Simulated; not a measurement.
# Br6Bi2Cs2, r2SCANh: a self-consistent calculation at fixed positions

Program: an electronic-structure code (development build), plane waves with its own PAW datasets. The cell is a known structure type with other elements put in, then strained and with its atoms displaced. It was generated, and needn't be a real material.

## Input

Lengths are in Å, energies in eV and positions fractional. Keys for the starting density, mixing and convergence are left out.

```yaml
crystal:
  lattice:
    - [8.362493, -0.042469, -0.079061]
    - [-0.042469, 8.207244, -0.017891]
    - [-0.056141, -0.012705, 5.837365]
  atoms:
    - { symbol: Br, position: [0.015385, 0.002524, 0.005928] }
    - { symbol: Br, position: [0.481613, 0.508593, 0.994238] }
    - { symbol: Br, position: [0.753202, 0.281559, 0.475792] }
    - { symbol: Br, position: [0.729591, 0.783963, 0.488465] }
    - { symbol: Br, position: [0.214016, 0.715361, 0.521384] }
    - { symbol: Br, position: [0.269953, 0.219344, 0.495477] }
    - { symbol: Bi, position: [0.999371, 0.002035, 0.494724] }
    - { symbol: Bi, position: [0.467053, 0.497795, 0.51536] }
    - { symbol: Cs, position: [0.492175, 0.999794, 0.022524] }
    - { symbol: Cs, position: [0.991095, 0.499801, 0.978389] }
kpoints:
  mp_grid: { grid: [1, 1, 2], shift: [0, 0, 0] }
magnetization:
  spin_polarized: false
scf:
  occupations: { method: gaussian, width: 0.1323 }
hamiltonian:
  pseudopotentials: { kind: paw }
  xc: r2scanh
basis:
  ecutwfc: 500
```

## Result

The hybrid ran on the mesh above. Its free energy and density were then corrected to a 2×3×3 mesh, by adding the change that an r2SCAN run showed between the two meshes.

- Free energy: -52958.9848 eV per cell, -5295.8985 eV per atom (its zero depends on the PAW datasets)
- Valence electrons: 90
- k-points at the start of the run: 2
- Spin: not polarised

Electrons near each atom are the smooth valence density's integral over a sphere (radii in Å: Br 1.40, Bi 1.40, Cs 1.40). The spheres may overlap, only waves up to 11 Å⁻¹ are summed, and the values aren't ionic charges.

| Atom | Electrons |
|---|---|
| Br 1 | 6.08 |
| Br 2 | 6.08 |
| Br 3 | 6.06 |
| Br 4 | 6.07 |
| Br 5 | 6.11 |
| Br 6 | 6.12 |
| Bi 7 | 12.65 |
| Bi 8 | 12.67 |
| Cs 9 | 6.66 |
| Cs 10 | 6.66 |

Long-wave Fourier components of the smooth valence density, as its integral over the cell times exp(-iG·r), in electrons:

| h k l | d, Å | Re | Im |
|---|---|---|---|
| 1 0 0 | 8.361 | 0.26 | -3.75 |
| 0 1 0 | 8.207 | -0.05 | -0.17 |
| 1 -1 0 | 5.887 | 21.9 | 1.46 |
| 0 0 1 | 5.837 | -22.9 | 0.04 |
| 1 1 0 | 5.827 | 21.9 | 2.86 |
| 1 0 -1 | 4.829 | -2.04 | 1.05 |
| 0 1 -1 | 4.766 | 1.18 | 3.96 |
| 0 1 1 | 4.746 | -1.20 | -2.88 |
| 1 0 1 | 4.744 | 1.56 | 0.95 |
| 2 0 0 | 4.181 | 20.8 | 3.57 |
| 1 -1 -1 | 4.166 | -20.4 | -1.81 |
| 1 1 -1 | 4.158 | -19.6 | -4.90 |
| 1 -1 1 | 4.124 | -20.7 | -1.21 |
| 0 2 0 | 4.103 | 22.4 | -0.57 |

This state isn't known to be the ground state.
